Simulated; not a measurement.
# Ca16O16, PBE +U: a self-consistent calculation at fixed positions

Program: an electronic-structure code (development build), plane waves with its own PAW datasets. The cell is a crystal's, with a point defect. It was generated, and needn't be a real material.

## Input

Lengths are in Å, energies in eV and positions fractional. Keys for the starting density, mixing and convergence are left out.

```yaml
crystal:
  lattice:
    - [-4.77749958, 4.77749958, 4.77749958]
    - [4.77749958, -4.77749958, 4.77749958]
    - [4.77749958, 4.77749958, -4.77749958]
  atoms:
    - { symbol: Ca, position: [0.99062334, 0.99062334, 0.0] }
    - { symbol: Ca, position: [0.99062334, 0.25, 0.74062334] }
    - { symbol: Ca, position: [0.0, 0.5, 0.5] }
    - { symbol: Ca, position: [0.0, 0.75, 0.25] }
    - { symbol: Ca, position: [0.25, 0.99062334, 0.74062334] }
    - { symbol: Ca, position: [0.25, 0.25, 0.5] }
    - { symbol: Ca, position: [0.25, 0.50937666, 0.25937666] }
    - { symbol: Ca, position: [0.25, 0.75, 0.0] }
    - { symbol: Ca, position: [0.5, 0.0, 0.5] }
    - { symbol: Ca, position: [0.50937666, 0.25, 0.25937666] }
    - { symbol: Ca, position: [0.50937666, 0.50937666, 0.0] }
    - { symbol: Ca, position: [0.5, 0.75, 0.75] }
    - { symbol: Ca, position: [0.75, 0.0, 0.25] }
    - { symbol: Ca, position: [0.75, 0.25, 0.0] }
    - { symbol: Ca, position: [0.75, 0.5, 0.75] }
    - { symbol: Ca, position: [0.75, 0.75, 0.5] }
    - { symbol: O, position: [0.5, 0.5, 0.5] }
    - { symbol: O, position: [0.5, 0.75, 0.25] }
    - { symbol: O, position: [0.5, 0.0, 0.0] }
    - { symbol: O, position: [0.5, 0.25, 0.75] }
    - { symbol: O, position: [0.75, 0.5, 0.25] }
    - { symbol: O, position: [0.75, 0.75, 0.0] }
    - { symbol: O, position: [0.75, 0.0, 0.75] }
    - { symbol: O, position: [0.75, 0.25, 0.5] }
    - { symbol: O, position: [0.0, 0.5, 0.0] }
    - { symbol: O, position: [0.0, 0.75, 0.75] }
    - { symbol: O, position: [0.0, 0.0, 0.5] }
    - { symbol: O, position: [0.0, 0.25, 0.25] }
    - { symbol: O, position: [0.25, 0.5, 0.75] }
    - { symbol: O, position: [0.25, 0.75, 0.5] }
    - { symbol: O, position: [0.25, 0.0, 0.25] }
    - { symbol: O, position: [0.25, 0.25, 0.0] }
kpoints:
  mp_grid: { grid: [3, 3, 3], shift: [0.5, 0.5, 0.5] }
magnetization:
  spin_polarized: true
  initial_magnetization: 1.0
scf:
  occupations: { method: fermi_dirac, width: 0.0825 }
hamiltonian:
  pseudopotentials: { kind: paw }
  xc: pbe
  hubbard:
    projectors: all-electron-ortho-atomic
    sites: [{ species: O, l: p, u_eff: 7.9 }]
basis:
  ecutwfc: 420
total_charge: 1
```

## Result

- Free energy: -38182.8891 eV per cell, -1193.2153 eV per atom (its zero depends on the PAW datasets)
- Energy extrapolated to zero smearing: -38182.8891 eV per cell
- Valence electrons: 255
- k-points at the start of the run: 14 (the crystal's symmetry wasn't imposed)
- Spin: collinear

Electrons near each atom are the smooth valence density's integral over a sphere (radii in Å: Ca 1.40, O 0.95). The spheres may overlap, only waves up to 11 Å⁻¹ are summed, and the values aren't ionic charges. The spin moments are the program's own, from other spheres that don't overlap.

| Atom | Electrons | Spin moment, μB |
|---|---|---|
| Ca 1 | 8.61 | 0.00 |
| Ca 2 | 8.61 | 0.00 |
| Ca 3 | 8.61 | 0.00 |
| Ca 4 | 8.61 | 0.00 |
| Ca 5 | 8.61 | 0.00 |
| Ca 6 | 8.61 | 0.00 |
| Ca 7 | 8.61 | 0.00 |
| Ca 8 | 8.61 | 0.00 |
| Ca 9 | 8.61 | 0.00 |
| Ca 10 | 8.61 | 0.00 |
| Ca 11 | 8.61 | 0.00 |
| Ca 12 | 8.61 | 0.00 |
| Ca 13 | 8.61 | 0.00 |
| Ca 14 | 8.61 | 0.00 |
| Ca 15 | 8.61 | 0.00 |
| Ca 16 | 8.61 | 0.00 |
| O 17 | 5.77 | 0.00 |
| O 18 | 5.78 | 0.00 |
| O 19 | 5.78 | 0.00 |
| O 20 | 5.78 | 0.00 |
| O 21 | 5.78 | 0.00 |
| O 22 | 5.80 | 0.00 |
| O 23 | 5.78 | 0.00 |
| O 24 | 5.80 | 0.00 |
| O 25 | 5.78 | 0.00 |
| O 26 | 5.78 | 0.00 |
| O 27 | 5.77 | 0.00 |
| O 28 | 5.78 | 0.00 |
| O 29 | 5.78 | 0.00 |
| O 30 | 5.80 | 0.00 |
| O 31 | 5.78 | 0.00 |
| O 32 | 5.49 | 0.88 |

Long-wave Fourier components of the smooth valence density, as its integral over the cell times exp(-iG·r), in electrons:

| h k l | d, Å | Re | Im |
|---|---|---|---|
| 0 0 1 | 6.756 | -2.27 | 0.00 |
| 0 1 0 | 6.756 | 0.00 | 2.32 |
| 0 1 -1 | 6.756 | 0.00 | 2.32 |
| 1 0 0 | 6.756 | 0.00 | 2.32 |
| 1 0 -1 | 6.756 | 0.00 | 2.32 |
| 1 -1 0 | 6.756 | -2.33 | 0.00 |
| 1 1 -1 | 4.777 | 0.41 | 0.00 |
| 1 -1 1 | 4.777 | -0.34 | 0.00 |
| 1 -1 -1 | 4.777 | -0.34 | 0.00 |
| 0 1 1 | 3.901 | 0.00 | 1.77 |
| 0 1 -2 | 3.901 | 0.00 | 1.77 |
| 0 2 -1 | 3.901 | 1.91 | 0.00 |
| 1 0 1 | 3.901 | 0.00 | 1.77 |
| 1 0 -2 | 3.901 | 0.00 | 1.77 |

This state isn't known to be the ground state.
